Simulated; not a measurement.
# Na5SCoO2, PBE +U: a self-consistent calculation at fixed positions

Program: an electronic-structure code (development build), plane waves with its own PAW datasets. The cell is strained, with displaced atoms. It was generated, and needn't be a real material.

## Input

Lengths are in Å, energies in eV and positions fractional. Keys for the starting density, mixing and convergence are left out.

```yaml
crystal:
  lattice:
    - [4.487232, 0.000284, 0.000614]
    - [0.000284, 4.489993, 0.001614]
    - [0.001075, 0.002827, 7.861846]
  atoms:
    - { symbol: Na, position: [0.042158, 0.964597, 0.486476] }
    - { symbol: S, position: [0.483946, 0.525665, 0.486105] }
    - { symbol: Na, position: [0.026194, 0.484138, 0.263396] }
    - { symbol: Na, position: [0.487712, 0.000554, 0.263572] }
    - { symbol: Na, position: [0.989924, 0.488133, 0.723861] }
    - { symbol: Na, position: [0.479502, 0.013365, 0.76135] }
    - { symbol: Co, position: [0.041884, 0.042717, 0.006062] }
    - { symbol: O, position: [0.016388, 0.99894, 0.222497] }
    - { symbol: O, position: [0.99961, 0.981666, 0.776682] }
kpoints:
  mp_grid: { grid: [4, 4, 3], shift: [0.0, 0.5, 0.0] }
magnetization:
  spin_polarized: true
scf:
  occupations: { method: fermi_dirac }
hamiltonian:
  pseudopotentials: { kind: paw }
  xc: pbe
  hubbard:
    projectors: all-electron-ortho-atomic
    sites: [{ species: Co, l: d, u: 2.57, j: 0.63 }]
basis:
  ecutwfc: 420
```

## Result

- Free energy: -14598.5555 eV per cell, -1622.0617 eV per atom (its zero depends on the PAW datasets)
- Energy extrapolated to zero smearing: -14598.5554 eV per cell
- Valence electrons: 80
- k-points at the start of the run: 24
- Spin: collinear
- Total spin moment of the cell: about 2.0 μB

Electrons near each atom are the smooth valence density's integral over a sphere (radii in Å: Na 1.40, S 1.32, Co 1.39, O 0.95). The spheres may overlap, only waves up to 11 Å⁻¹ are summed, and the values aren't ionic charges. The spin moments are the program's own, from other spheres that don't overlap.

| Atom | Electrons | Spin moment, μB |
|---|---|---|
| Na 1 | 8.56 | 0.00 |
| S 2 | 5.32 | 0.00 |
| Na 3 | 8.48 | 0.00 |
| Na 4 | 8.50 | 0.00 |
| Na 5 | 8.42 | 0.00 |
| Na 6 | 8.46 | 0.00 |
| Co 7 | 17.29 | 1.59 |
| O 8 | 5.77 | 0.07 |
| O 9 | 5.68 | 0.07 |

Eigenvalues of the Hubbard occupation matrices (spin up; spin down):

- Co 7 3d: 0.77 0.99 0.99 0.99 1.00; 0.10 0.11 0.69 0.98 0.98

Long-wave Fourier components of the smooth valence density, as its integral over the cell times exp(-iG·r), in electrons:

| h k l | d, Å | Re | Im |
|---|---|---|---|
| 0 0 1 | 7.862 | 2.02 | -1.88 |
| 0 1 0 | 4.490 | 28.1 | -2.83 |
| 1 0 0 | 4.487 | 28.0 | -9.17 |
| 0 0 2 | 3.931 | -13.4 | 1.94 |
| 0 1 1 | 3.900 | 13.6 | -6.52 |
| 0 1 -1 | 3.898 | 13.8 | -5.03 |
| 1 0 1 | 3.898 | 8.27 | -2.12 |
| 1 0 -1 | 3.897 | 12.6 | -0.76 |
| 1 1 0 | 3.174 | 3.05 | -8.18 |
| 1 -1 0 | 3.174 | 4.24 | -3.53 |
| 0 1 2 | 2.959 | 6.19 | 2.47 |
| 1 0 2 | 2.957 | 7.91 | -6.23 |
| 0 1 -2 | 2.957 | 7.60 | -3.08 |
| 1 0 -2 | 2.956 | 6.98 | 0.64 |

This state isn't known to be the ground state.
